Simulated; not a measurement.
# Cs4Si2P4B, a composed functional: a self-consistent calculation at fixed positions

Program: an electronic-structure code (development build), plane waves with its own PAW datasets. The cell is a crystal's, with a point defect. It was generated, and needn't be a real material.

## Input

Lengths are in Å, energies in eV and positions fractional. Keys for the starting density, mixing and convergence are left out.

```yaml
crystal:
  lattice:
    - [0.038583, -0.02178, 6.229617]
    - [7.267638, -3.912679, 3.171909]
    - [7.15045, 3.763864, -3.083939]
  atoms:
    - { symbol: Cs, position: [0.32431, 0.021106, 0.692269] }
    - { symbol: Cs, position: [0.631027, 0.011514, 0.298171] }
    - { symbol: Cs, position: [0.135805, 0.695919, 0.993061] }
    - { symbol: Cs, position: [0.857605, 0.307993, 0.012241] }
    - { symbol: Si, position: [0.258687, 0.491298, 0.501257] }
    - { symbol: Si, position: [0.727379, 0.512848, 0.493025] }
    - { symbol: P, position: [0.350834, 0.761208, 0.429776] }
    - { symbol: P, position: [0.647612, 0.288517, 0.565892] }
    - { symbol: P, position: [0.129789, 0.460828, 0.695726] }
    - { symbol: P, position: [0.84952, 0.534402, 0.260523] }
    - { symbol: B, position: [0.138822, 0.624481, 0.707343] }
kpoints:
  mp_grid: { grid: [4, 3, 3], shift: [0.5, 0.5, 0.5] }
magnetization:
  spin_polarized: false
scf:
  occupations: { method: fermi_dirac, width: 0.0242 }
  lower_state_search: "off"
hamiltonian:
  pseudopotentials: { kind: paw }
  xc: { exchange: rpbe, correlation: lda }
basis:
  ecutwfc: 420
```

## Result

- Free energy: -27538.0603 eV per cell, -2503.4600 eV per atom (its zero depends on the PAW datasets)
- Energy extrapolated to zero smearing: -27538.0523 eV per cell
- Valence electrons: 67
- k-points at the start of the run: 18
- Spin: not polarised

Electrons near each atom are the smooth valence density's integral over a sphere (radii in Å: Cs 1.40, Si 1.40, P 1.39, B 1.15). The spheres may overlap, only waves up to 11 Å⁻¹ are summed, and the values aren't ionic charges.

| Atom | Electrons |
|---|---|
| Cs 1 | 6.73 |
| Cs 2 | 6.73 |
| Cs 3 | 6.76 |
| Cs 4 | 6.73 |
| Si 5 | 3.78 |
| Si 6 | 3.83 |
| P 7 | 4.51 |
| P 8 | 4.87 |
| P 9 | 5.66 |
| P 10 | 4.53 |
| B 11 | 3.25 |

Long-wave Fourier components of the smooth valence density, as its integral over the cell times exp(-iG·r), in electrons:

| h k l | d, Å | Re | Im |
|---|---|---|---|
| 0 1 1 | 7.207 | 2.77 | -1.77 |
| 0 1 0 | 6.818 | -8.01 | 0.86 |
| 0 0 1 | 6.703 | -6.99 | 1.73 |
| 1 1 0 | 5.744 | -0.17 | 0.71 |
| 1 0 -1 | 5.693 | -1.77 | -1.10 |
| 1 1 -1 | 4.847 | 3.54 | -0.60 |
| 1 0 0 | 4.815 | 2.19 | -2.30 |
| 0 2 1 | 4.108 | -10.2 | -1.11 |
| 1 2 0 | 4.065 | -8.65 | -1.07 |
| 0 1 2 | 4.032 | -13.7 | 1.62 |
| 1 -1 -1 | 4.010 | -6.25 | 0.12 |
| 1 1 1 | 3.998 | 2.29 | 0.68 |
| 1 0 -2 | 3.981 | 5.75 | 3.65 |
| 1 2 1 | 3.827 | 1.94 | -1.10 |

This state isn't known to be the ground state.
